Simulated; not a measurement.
# Cs2Lu2Cd2Te6, r2SCAN: a self-consistent calculation at fixed positions

Program: an electronic-structure code (development build), plane waves with its own PAW datasets. The cell matches entry 4304175 of the Crystallography Open Database, at 0.984 times its volume per atom.

## Input

Lengths are in Å, energies in eV and positions fractional. Keys for the starting density, mixing and convergence are left out.

```yaml
crystal:
  lattice:
    - [2.21015542, 8.37561372, 0.0]
    - [2.21015542, -8.37561372, 0.0]
    - [0.0, 0.0, -11.60978129]
  atoms:
    - { symbol: Cs, position: [0.74838, 0.25162, 0.25] }
    - { symbol: Cs, position: [0.25162, 0.74838, 0.75] }
    - { symbol: Lu, position: [0.0, 0.0, 0.5] }
    - { symbol: Lu, position: [0.0, 0.0, 0.0] }
    - { symbol: Cd, position: [0.45883, 0.54117, 0.25] }
    - { symbol: Cd, position: [0.54117, 0.45883, 0.75] }
    - { symbol: Te, position: [0.37814, 0.62186, 0.4571] }
    - { symbol: Te, position: [0.62186, 0.37814, 0.9571] }
    - { symbol: Te, position: [0.62186, 0.37814, 0.5429] }
    - { symbol: Te, position: [0.37814, 0.62186, 0.0429] }
    - { symbol: Te, position: [0.0632, 0.9368, 0.25] }
    - { symbol: Te, position: [0.9368, 0.0632, 0.75] }
kpoints:
  mp_grid: { grid: [4, 4, 2], shift: [0.5, 0.5, 0.5] }
magnetization:
  spin_polarized: false
scf:
  occupations: { method: gaussian, width: 0.0161 }
  lower_state_search: "off"
hamiltonian:
  pseudopotentials: { kind: paw }
  xc: r2scan
basis:
  ecutwfc: 500
```

## Result

- Free energy: -99379.4800 eV per cell, -8281.6233 eV per atom (its zero depends on the PAW datasets)
- Energy extrapolated to zero smearing: -99379.4800 eV per cell
- Valence electrons: 204
- k-points at the start of the run: 6
- Spin: not polarised

Electrons near each atom are the smooth valence density's integral over a sphere (radii in Å: Cs 1.40, Lu 1.40, Cd 1.40, Te 1.40). The spheres may overlap, only waves up to 11 Å⁻¹ are summed, and the values aren't ionic charges.

| Atom | Electrons |
|---|---|
| Cs 1 | 6.69 |
| Cs 2 | 6.69 |
| Lu 3 | 22.72 |
| Lu 4 | 22.72 |
| Cd 5 | 18.80 |
| Cd 6 | 18.80 |
| Te 7 | 14.23 |
| Te 8 | 14.23 |
| Te 9 | 14.23 |
| Te 10 | 14.23 |
| Te 11 | 14.25 |
| Te 12 | 14.25 |

Long-wave Fourier components of the smooth valence density, as its integral over the cell times exp(-iG·r), in electrons:

| h k l | d, Å | Re | Im |
|---|---|---|---|
| 1 -1 0 | 8.376 | 87.4 | 0.00 |
| 1 -1 1 | 6.793 | 12.7 | 0.00 |
| 1 -1 -1 | 6.793 | -12.7 | 0.00 |
| 0 0 2 | 5.805 | 15.7 | 0.00 |
| 1 -1 2 | 4.771 | 7.56 | 0.00 |
| 1 -1 -2 | 4.771 | 7.56 | 0.00 |
| 0 1 0 | 4.274 | -3.67 | 0.00 |
| 1 0 0 | 4.274 | -3.67 | 0.00 |
| 2 -2 0 | 4.188 | 17.9 | 0.00 |
| 0 1 1 | 4.011 | 16.4 | 0.00 |
| 0 1 -1 | 4.011 | -16.4 | 0.00 |
| 1 0 1 | 4.011 | -16.4 | 0.00 |
| 1 0 -1 | 4.011 | 16.4 | 0.00 |
| 2 -2 1 | 3.939 | 5.01 | 0.00 |

This state isn't known to be the ground state.
